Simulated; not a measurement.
# S8Pd2P2Na2, r2SCAN: a self-consistent calculation at fixed positions

Program: an electronic-structure code (development build), plane waves with its own PAW datasets. The cell matches entry 1532618 of the Crystallography Open Database, at 1.019 times its volume per atom.

## Input

Lengths are in Å, energies in eV and positions fractional. Keys for the starting density, mixing and convergence are left out.

```yaml
crystal:
  lattice:
    - [-3.67659077, 3.67659077, 6.15371355]
    - [3.67659077, -3.67659077, 6.15371355]
    - [3.67659077, 3.67659077, -6.15371355]
  atoms:
    - { symbol: S, position: [0.29176, 0.491, 0.5] }
    - { symbol: S, position: [0.491, 0.991, 0.19924] }
    - { symbol: S, position: [0.991, 0.79176, 0.5] }
    - { symbol: S, position: [0.79176, 0.29176, 0.80076] }
    - { symbol: S, position: [0.20824, 0.70824, 0.19924] }
    - { symbol: S, position: [0.009, 0.20824, 0.5] }
    - { symbol: S, position: [0.509, 0.009, 0.80076] }
    - { symbol: S, position: [0.70824, 0.509, 0.5] }
    - { symbol: Pd, position: [0.0, 0.5, 0.5] }
    - { symbol: Pd, position: [0.5, 0.0, 0.5] }
    - { symbol: P, position: [0.25, 0.75, 0.5] }
    - { symbol: P, position: [0.75, 0.25, 0.5] }
    - { symbol: Na, position: [0.25, 0.25, 0.0] }
    - { symbol: Na, position: [0.75, 0.75, 0.0] }
kpoints:
  mp_grid: { grid: [3, 3, 4], shift: [0.0, 0.0, 0.0] }
magnetization:
  spin_polarized: false
scf:
  occupations: { method: fermi_dirac, width: 0.0135 }
  lower_state_search: "off"
hamiltonian:
  pseudopotentials: { kind: paw }
  xc: r2scan
basis:
  ecutwfc: 500
```

## Result

- Free energy: -25723.0530 eV per cell, -1837.3609 eV per atom (its zero depends on the PAW datasets)
- Energy extrapolated to zero smearing: -25723.0530 eV per cell
- Valence electrons: 112
- k-points at the start of the run: 14
- Spin: not polarised

Electrons near each atom are the smooth valence density's integral over a sphere (radii in Å: S 1.32, Pd 1.40, P 1.39, Na 1.40). The spheres may overlap, only waves up to 11 Å⁻¹ are summed, and the values aren't ionic charges.

| Atom | Electrons |
|---|---|
| S 1 | 5.50 |
| S 2 | 5.50 |
| S 3 | 5.50 |
| S 4 | 5.50 |
| S 5 | 5.50 |
| S 6 | 5.50 |
| S 7 | 5.50 |
| S 8 | 5.50 |
| Pd 9 | 17.50 |
| Pd 10 | 17.50 |
| P 11 | 5.56 |
| P 12 | 5.56 |
| Na 13 | 8.16 |
| Na 14 | 8.16 |

Long-wave Fourier components of the smooth valence density, as the integral over the cell of the density times exp(-iG·r), in electrons:

| h k l | d, Å | Re | Im |
|---|---|---|---|
| 1 1 -1 | 6.154 | 0.28 | 0.00 |
| 0 0 1 | 5.199 | -34.3 | 0.00 |
| 1 -1 0 | 5.199 | -34.3 | 0.00 |
| 0 2 -1 | 3.972 | -35.0 | 0.00 |
| 1 1 0 | 3.972 | -35.0 | 0.00 |
| 1 1 -2 | 3.972 | -35.0 | 0.00 |
| 2 0 -1 | 3.972 | -35.0 | 0.00 |
| 1 -1 1 | 3.677 | 37.0 | 0.00 |
| 1 -1 -1 | 3.677 | 37.0 | 0.00 |
| 1 0 1 | 3.177 | -10.9 | 0.00 |
| 1 -2 1 | 3.177 | 10.9 | 0.00 |
| 0 1 1 | 3.177 | 10.9 | 0.00 |
| 0 1 -2 | 3.177 | -10.9 | 0.00 |
| 2 -1 0 | 3.177 | 10.9 | 0.00 |

This state isn't known to be the ground state.
